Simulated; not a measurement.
# TaCuN2, PBE +U with spin-orbit coupling: a self-consistent calculation at fixed positions

Program: an electronic-structure code (development build), plane waves with its own PAW datasets. The cell is strained, with displaced atoms. It was generated, and needn't be a real material.

## Input

Lengths are in Å, energies in eV and positions fractional. Keys for the starting density, mixing and convergence are left out.

```yaml
crystal:
  lattice:
    - [3.136659, 0.054667, 0.004011]
    - [-1.520987, 2.672867, -0.022]
    - [-0.024127, -1.842925, 5.779963]
  atoms:
    - { symbol: Ta, position: [0.495891, 0.005255, 0.501557] }
    - { symbol: Cu, position: [0.001088, 0.007658, 0.998746], spin: 1, spin_axis: [-0.00398, -0.30378, 0.95273] }
    - { symbol: "N", position: [0.115226, 0.237151, 0.353719] }
    - { symbol: "N", position: [0.878831, 0.74552, 0.633525] }
kpoints:
  mp_grid: { grid: [7, 7, 3], shift: [0.0, 0.0, 0.5] }
magnetization:
  noncollinear: true
  spin_orbit: true
scf:
  occupations: { method: fermi_dirac }
hamiltonian:
  pseudopotentials: { kind: paw_fr }
  xc: pbe
  hubbard:
    projectors: all-electron-ortho-atomic
    sites: [{ species: Cu, l: d, u_eff: 3.11 }]
basis:
  ecutwfc: 420
```

## Result

- Free energy: -17348.1621 eV per cell, -4337.0405 eV per atom (its zero depends on the PAW datasets)
- Energy extrapolated to zero smearing: -17348.1618 eV per cell
- Valence electrons: 42
- k-points at the start of the run: 147
- Spin: spinor wavefunctions, with every site's spin moment under 0.01 μB

Electrons near each atom are the smooth valence density's integral over a sphere (radii in Å: Ta 1.40, Cu 1.40, N 1.02). The spheres may overlap, only waves up to 11 Å⁻¹ are summed, and the values aren't ionic charges.

| Atom | Electrons |
|---|---|
| Ta 1 | 12.33 |
| Cu 2 | 18.41 |
| N 3 | 5.21 |
| N 4 | 5.28 |

Eigenvalues of the Hubbard occupation matrices (spin and orbital together):

- Cu 2 3d: 0.92 0.92 0.99 0.99 0.99 0.99 1.00 1.00 1.00 1.00

Long-wave Fourier components of the smooth valence density, as its integral over the cell times exp(-iG·r), in electrons:

| h k l | d, Å | Re | Im |
|---|---|---|---|
| 0 0 1 | 5.766 | 1.22 | -0.01 |
| 0 0 2 | 2.883 | 19.3 | -0.01 |
| 1 0 0 | 2.717 | 12.9 | -0.15 |
| 0 1 -1 | 2.673 | 12.9 | -0.56 |
| 1 -1 0 | 2.636 | 12.5 | 0.07 |
| 1 0 -1 | 2.627 | 19.4 | -0.02 |
| 0 1 0 | 2.565 | 18.9 | -0.80 |
| 1 -1 1 | 2.559 | 19.3 | 0.93 |
| 1 0 1 | 2.317 | 12.0 | -0.21 |
| 0 1 -2 | 2.305 | 11.9 | -0.75 |
| 1 -1 -1 | 2.262 | 11.7 | 1.11 |
| 1 0 -2 | 2.160 | 4.11 | -0.22 |
| 1 -1 2 | 2.124 | 4.06 | 0.36 |
| 0 1 1 | 2.113 | 4.35 | -0.67 |

This state isn't known to be the ground state.
